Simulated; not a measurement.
# Sc2F6, a composed functional: a self-consistent calculation at fixed positions

Program: an electronic-structure code (development build), plane waves with its own PAW datasets. The cell is a known structure type with other elements put in, at an estimated volume. It was generated, and needn't be a real material.

## Input

Lengths are in Å, energies in eV and positions fractional. Keys for the starting density, mixing and convergence are left out.

```yaml
crystal:
  lattice:
    - [5.016391, 0.0, 0.0]
    - [-2.508196, 4.344325, 0.0]
    - [-2.508196, 1.448108, 4.684116]
  atoms:
    - { symbol: Sc, position: [0.0, 0.0, 0.0] }
    - { symbol: Sc, position: [0.5, 0.5, 0.5] }
    - { symbol: F, position: [0.9014, 0.75, 0.75] }
    - { symbol: F, position: [0.25, 0.4014, 0.75] }
    - { symbol: F, position: [0.5986, 0.0986, 0.75] }
    - { symbol: F, position: [0.0986, 0.25, 0.25] }
    - { symbol: F, position: [0.75, 0.5986, 0.25] }
    - { symbol: F, position: [0.4014, 0.9014, 0.25] }
kpoints:
  mp_grid: { grid: [3, 3, 2], shift: [0, 0, 0] }
magnetization:
  spin_polarized: false
scf:
  occupations: { method: fermi_dirac }
hamiltonian:
  pseudopotentials: { kind: paw }
  xc: { preset: r2scan0, exx: 0.28 }
basis:
  ecutwfc: 500
```

## Result

The hybrid ran on the mesh above. Its free energy and density were then corrected to a 4×4×4 mesh, by adding the change that an r2SCAN run showed between the two meshes.

- Free energy: -9152.4186 eV per cell, -1144.0523 eV per atom (its zero depends on the PAW datasets)
- Valence electrons: 64
- k-points at the start of the run: 8
- Spin: not polarised

Electrons near each atom are the smooth valence density's integral over a sphere (radii in Å: Sc 1.40, F 0.96). The spheres may overlap, only waves up to 11 Å⁻¹ are summed, and the values aren't ionic charges.

| Atom | Electrons |
|---|---|
| Sc 1 | 10.05 |
| Sc 2 | 10.05 |
| F 3 | 6.81 |
| F 4 | 6.81 |
| F 5 | 6.81 |
| F 6 | 6.81 |
| F 7 | 6.81 |
| F 8 | 6.81 |

Long-wave Fourier components of the smooth valence density, as its integral over the cell times exp(-iG·r), in electrons:

| h k l | d, Å | Re | Im |
|---|---|---|---|
| 0 1 1 | 3.695 | 16.1 | 0.00 |
| 1 0 -1 | 3.695 | 16.1 | 0.00 |
| 1 -1 0 | 3.695 | 16.1 | 0.00 |
| 1 -1 -2 | 2.732 | 9.68 | 0.00 |
| 0 1 -1 | 2.732 | 9.69 | 0.00 |
| 1 0 1 | 2.732 | 9.69 | 0.00 |
| 1 1 0 | 2.508 | -4.15 | 0.00 |
| 2 -1 -1 | 2.508 | -4.15 | 0.00 |
| 1 -2 -1 | 2.508 | -4.15 | 0.00 |
| 0 0 2 | 2.342 | -18.4 | 0.00 |
| 1 1 1 | 2.211 | -23.0 | 0.00 |
| 1 1 -1 | 2.211 | 23.0 | 0.00 |
| 2 -1 0 | 2.211 | 23.0 | 0.00 |
| 2 -1 -2 | 2.211 | -23.0 | 0.00 |

This state isn't known to be the ground state.
